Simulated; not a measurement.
# Cd13Fe, r2SCAN: a self-consistent calculation at fixed positions

Program: an electronic-structure code (development build), plane waves with its own PAW datasets. The cell is a known structure type with other elements put in, at an estimated volume. It was generated, and needn't be a real material.

## Input

Lengths are in Å, energies in eV and positions fractional. Keys for the starting density, mixing and convergence are left out.

```yaml
crystal:
  lattice:
    - [4.240679, 4.435678, 4.709618]
    - [4.240679, -4.435678, 4.709618]
    - [3.578678, 0.0, -4.709618]
  atoms:
    - { symbol: Cd, position: [0.0, 0.0, 0.0] }
    - { symbol: Fe, position: [0.0, 0.0, 0.5] }
    - { symbol: Cd, position: [0.61406, 0.61406, 0.93392] }
    - { symbol: Cd, position: [0.38594, 0.38594, 0.06608] }
    - { symbol: Cd, position: [0.22002, 0.22002, 0.37074] }
    - { symbol: Cd, position: [0.77998, 0.77998, 0.62926] }
    - { symbol: Cd, position: [0.37112, 0.78158, 0.3187] }
    - { symbol: Cd, position: [0.21842, 0.62888, 0.6813] }
    - { symbol: Cd, position: [0.62888, 0.21842, 0.6813] }
    - { symbol: Cd, position: [0.78158, 0.37112, 0.3187] }
    - { symbol: Cd, position: [0.3544, 0.9965, 0.8023] }
    - { symbol: Cd, position: [0.0035, 0.6456, 0.1977] }
    - { symbol: Cd, position: [0.6456, 0.0035, 0.1977] }
    - { symbol: Cd, position: [0.9965, 0.3544, 0.8023] }
kpoints:
  mp_grid: { grid: [3, 3, 3], shift: [0.0, 0.0, 0.0] }
magnetization:
  spin_polarized: false
scf:
  occupations: { method: fermi_dirac }
  lower_state_search: "off"
hamiltonian:
  pseudopotentials: { kind: paw }
  xc: r2scan
basis:
  ecutwfc: 500
```

## Result

- Free energy: -111969.8000 eV per cell, -7997.8429 eV per atom (its zero depends on the PAW datasets)
- Energy extrapolated to zero smearing: -111969.6956 eV per cell
- Valence electrons: 276
- k-points at the start of the run: 10
- Spin: not polarised

Electrons near each atom are the smooth valence density's integral over a sphere (radii in Å: Cd 1.40, Fe 1.40). The spheres may overlap, only waves up to 11 Å⁻¹ are summed, and the values aren't ionic charges.

| Atom | Electrons |
|---|---|
| Cd 1 | 18.69 |
| Fe 2 | 15.20 |
| Cd 3 | 18.70 |
| Cd 4 | 18.70 |
| Cd 5 | 18.65 |
| Cd 6 | 18.65 |
| Cd 7 | 18.65 |
| Cd 8 | 18.65 |
| Cd 9 | 18.65 |
| Cd 10 | 18.65 |
| Cd 11 | 18.67 |
| Cd 12 | 18.67 |
| Cd 13 | 18.67 |
| Cd 14 | 18.67 |

Long-wave Fourier components of the smooth valence density, as its integral over the cell times exp(-iG·r), in electrons:

| h k l | d, Å | Re | Im |
|---|---|---|---|
| 1 0 0 | 7.225 | 8.78 | 0.00 |
| 0 1 0 | 7.225 | 8.78 | 0.00 |
| 1 1 0 | 6.226 | 2.87 | 0.00 |
| 0 0 1 | 5.811 | 4.44 | 0.00 |
| 0 1 -1 | 4.789 | -13.0 | 0.00 |
| 1 0 -1 | 4.789 | -13.0 | 0.00 |
| 1 1 -1 | 4.710 | -6.10 | 0.00 |
| 1 -1 0 | 4.436 | -0.96 | 0.00 |
| 1 0 1 | 4.306 | -13.6 | 0.00 |
| 0 1 1 | 4.306 | -13.6 | 0.00 |
| 1 1 1 | 3.900 | 4.80 | 0.00 |
| 2 1 0 | 3.760 | 0.25 | 0.00 |
| 1 2 0 | 3.760 | 0.25 | 0.00 |
| 2 0 0 | 3.613 | -2.99 | 0.00 |

This state isn't known to be the ground state.
